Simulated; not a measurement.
# CY2, PBEsol: a self-consistent calculation at fixed positions

Program: an electronic-structure code (development build), plane waves with its own PAW datasets. The cell matches entry 1531888 of the Crystallography Open Database, at 1.049 times its volume per atom.

## Input

Lengths are in Å, energies in eV and positions fractional. Keys for the starting density, mixing and convergence are left out.

```yaml
crystal:
  lattice:
    - [1.84167012, 1.06328754, 6.08463858]
    - [-1.84167012, 1.06328754, 6.08463858]
    - [0.0, -2.12657509, 6.08463858]
  atoms:
    - { symbol: C, position: [0.0, 0.0, 0.0] }
    - { symbol: "Y", position: [0.25793, 0.25793, 0.25793] }
    - { symbol: "Y", position: [0.74207, 0.74207, 0.74207] }
kpoints:
  mp_grid: { grid: [6, 6, 6], shift: [0.5, 0.5, 0.5] }
magnetization:
  spin_polarized: false
scf:
  occupations: { method: fermi_dirac, width: 0.0139 }
  lower_state_search: "off"
hamiltonian:
  pseudopotentials: { kind: paw }
  xc: pbesol
basis:
  ecutwfc: 420
```

## Result

- Free energy: -7837.6870 eV per cell, -2612.5623 eV per atom (its zero depends on the PAW datasets)
- Energy extrapolated to zero smearing: -7837.6860 eV per cell
- Valence electrons: 26
- k-points at the start of the run: 28
- Spin: not polarised

Electrons near each atom are the smooth valence density's integral over a sphere (radii in Å: C 1.06, Y 1.40). The spheres may overlap, only waves up to 11 Å⁻¹ are summed, and the values aren't ionic charges.

| Atom | Electrons |
|---|---|
| C 1 | 3.60 |
| Y 2 | 8.88 |
| Y 3 | 8.88 |

Long-wave Fourier components of the smooth valence density, as its integral over the cell times exp(-iG·r), in electrons:

| h k l | d, Å | Re | Im |
|---|---|---|---|
| 1 1 1 | 6.085 | 6.33 | 0.00 |
| 0 1 0 | 3.142 | 2.01 | 0.00 |
| 1 0 0 | 3.142 | 2.01 | 0.00 |
| 0 0 1 | 3.142 | 2.01 | 0.00 |
| 2 2 2 | 3.042 | -7.54 | 0.00 |
| 1 0 1 | 3.011 | -7.98 | 0.00 |
| 0 1 1 | 3.011 | -7.98 | 0.00 |
| 1 1 0 | 3.011 | -7.98 | 0.00 |
| 1 1 2 | 2.615 | 10.8 | 0.00 |
| 2 1 1 | 2.615 | 10.8 | 0.00 |
| 1 2 1 | 2.615 | 10.8 | 0.00 |
| 2 1 2 | 2.402 | -0.31 | 0.00 |
| 1 2 2 | 2.402 | -0.31 | 0.00 |
| 2 2 1 | 2.402 | -0.31 | 0.00 |

This state isn't known to be the ground state.
